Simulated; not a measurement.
# CaMg2Ag2, r2SCAN: a self-consistent calculation at fixed positions

Program: an electronic-structure code (development build), plane waves with its own PAW datasets. The cell is a known structure type with other elements put in, at an estimated volume. It was generated, and needn't be a real material.

## Input

Lengths are in Å, energies in eV and positions fractional. Keys for the starting density, mixing and convergence are left out.

```yaml
crystal:
  lattice:
    - [4.34785, 0.0, 0.0]
    - [-2.173925, 3.76535, 0.0]
    - [0.0, 0.0, 7.042566]
  atoms:
    - { symbol: Ca, position: [0.0, 0.0, 0.0] }
    - { symbol: Mg, position: [0.3333, 0.6667, 0.6301] }
    - { symbol: Mg, position: [0.6667, 0.3333, 0.3699] }
    - { symbol: Ag, position: [0.3333, 0.6667, 0.2413] }
    - { symbol: Ag, position: [0.6667, 0.3333, 0.7587] }
kpoints:
  mp_grid: { grid: [5, 5, 3], shift: [0.0, 0.0, 0.0] }
magnetization:
  spin_polarized: false
scf:
  occupations: { method: gaussian, width: 0.1264 }
  lower_state_search: "off"
hamiltonian:
  pseudopotentials: { kind: paw }
  xc: r2scan
basis:
  ecutwfc: 500
```

## Result

- Free energy: -20882.4571 eV per cell, -4176.4914 eV per atom (its zero depends on the PAW datasets)
- Energy extrapolated to zero smearing: -20882.4509 eV per cell
- Valence electrons: 68
- k-points at the start of the run: 24
- Spin: not polarised

Electrons near each atom are the smooth valence density's integral over a sphere (radii in Å: Ca 1.40, Mg 1.40, Ag 1.40). The spheres may overlap, only waves up to 11 Å⁻¹ are summed, and the values aren't ionic charges.

| Atom | Electrons |
|---|---|
| Ca 1 | 8.43 |
| Mg 2 | 9.01 |
| Mg 3 | 9.01 |
| Ag 4 | 18.22 |
| Ag 5 | 18.22 |

Long-wave Fourier components of the smooth valence density, as its integral over the cell times exp(-iG·r), in electrons:

| h k l | d, Å | Re | Im |
|---|---|---|---|
| 0 0 1 | 7.043 | -1.96 | 0.00 |
| 0 1 0 | 3.765 | -15.7 | 0.00 |
| 1 0 0 | 3.765 | -15.7 | 0.00 |
| 1 -1 0 | 3.765 | -15.7 | 0.00 |
| 0 0 2 | 3.521 | -22.5 | 0.00 |
| 0 1 1 | 3.321 | 24.3 | 0.00 |
| 0 1 -1 | 3.321 | -3.75 | 0.00 |
| 1 0 1 | 3.321 | -3.75 | 0.00 |
| 1 0 -1 | 3.321 | 24.3 | 0.00 |
| 1 -1 1 | 3.321 | 24.3 | 0.00 |
| 1 -1 -1 | 3.321 | -3.74 | 0.00 |
| 0 1 2 | 2.572 | 29.7 | 0.00 |
| 0 1 -2 | 2.572 | 2.95 | 0.00 |
| 1 0 2 | 2.572 | 2.95 | 0.00 |

This state isn't known to be the ground state.
